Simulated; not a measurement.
# GaBa2O6Er, r2SCAN: a self-consistent calculation at fixed positions

Program: an electronic-structure code (development build), plane waves with its own PAW datasets. The cell is a known structure type with other elements put in, at an estimated volume. It was generated, and needn't be a real material.

## Input

Lengths are in Å, energies in eV and positions fractional. Keys for the starting density, mixing and convergence are left out.

```yaml
crystal:
  lattice:
    - [0.0, 4.08880953, 4.08880953]
    - [4.08880953, 0.0, 4.08880953]
    - [4.08880953, 4.08880953, 0.0]
  atoms:
    - { symbol: Ga, position: [0.0, 0.0, 0.0] }
    - { symbol: Ba, position: [0.25, 0.25, 0.25] }
    - { symbol: Ba, position: [0.75, 0.75, 0.75] }
    - { symbol: O, position: [0.765, 0.235, 0.235] }
    - { symbol: O, position: [0.235, 0.765, 0.235] }
    - { symbol: O, position: [0.235, 0.765, 0.765] }
    - { symbol: O, position: [0.765, 0.235, 0.765] }
    - { symbol: O, position: [0.235, 0.235, 0.765] }
    - { symbol: O, position: [0.765, 0.765, 0.235] }
    - { symbol: Er, position: [0.5, 0.5, 0.5] }
kpoints:
  mp_grid: { grid: [4, 4, 4], shift: [0.0, 0.0, 0.0] }
magnetization:
  spin_polarized: false
scf:
  occupations: { method: fermi_dirac }
  lower_state_search: standard
hamiltonian:
  pseudopotentials: { kind: paw }
  xc: r2scan
basis:
  ecutwfc: 500
```

## Result

- Free energy: -31237.2487 eV per cell, -3123.7249 eV per atom (its zero depends on the PAW datasets)
- Energy extrapolated to zero smearing: -31237.0694 eV per cell
- Valence electrons: 91
- k-points at the start of the run: 36 (the crystal's symmetry wasn't imposed)
- Spin: not polarised

Electrons near each atom are the smooth valence density's integral over a sphere (radii in Å: Ga 1.40, Ba 1.40, O 0.95, Er 1.40). The spheres may overlap, only waves up to 11 Å⁻¹ are summed, and the values aren't ionic charges.

| Atom | Electrons |
|---|---|
| Ga 1 | 13.44 |
| Ba 2 | 7.38 |
| Ba 3 | 7.38 |
| O 4 | 5.68 |
| O 5 | 5.68 |
| O 6 | 5.68 |
| O 7 | 5.68 |
| O 8 | 5.68 |
| O 9 | 5.68 |
| Er 10 | 20.34 |

Long-wave Fourier components of the smooth valence density, as its integral over the cell times exp(-iG·r), in electrons:

| h k l | d, Å | Re | Im |
|---|---|---|---|
| 0 0 1 | 4.721 | -4.10 | 0.00 |
| 0 1 0 | 4.721 | -4.10 | 0.00 |
| 1 0 0 | 4.721 | -4.10 | 0.00 |
| 1 1 1 | 4.721 | -4.10 | 0.00 |
| 0 1 1 | 4.089 | 27.2 | 0.00 |
| 1 0 1 | 4.089 | 27.2 | 0.00 |
| 1 1 0 | 4.089 | 27.2 | 0.00 |
| 0 1 -1 | 2.891 | 20.7 | 0.00 |
| 1 0 -1 | 2.891 | 20.7 | 0.00 |
| 1 1 2 | 2.891 | 20.7 | 0.00 |
| 1 2 1 | 2.891 | 20.7 | 0.00 |
| 1 -1 0 | 2.891 | 20.7 | 0.00 |
| 2 1 1 | 2.891 | 20.7 | 0.00 |
| 0 1 2 | 2.466 | -5.12 | 0.00 |

This state isn't known to be the ground state.
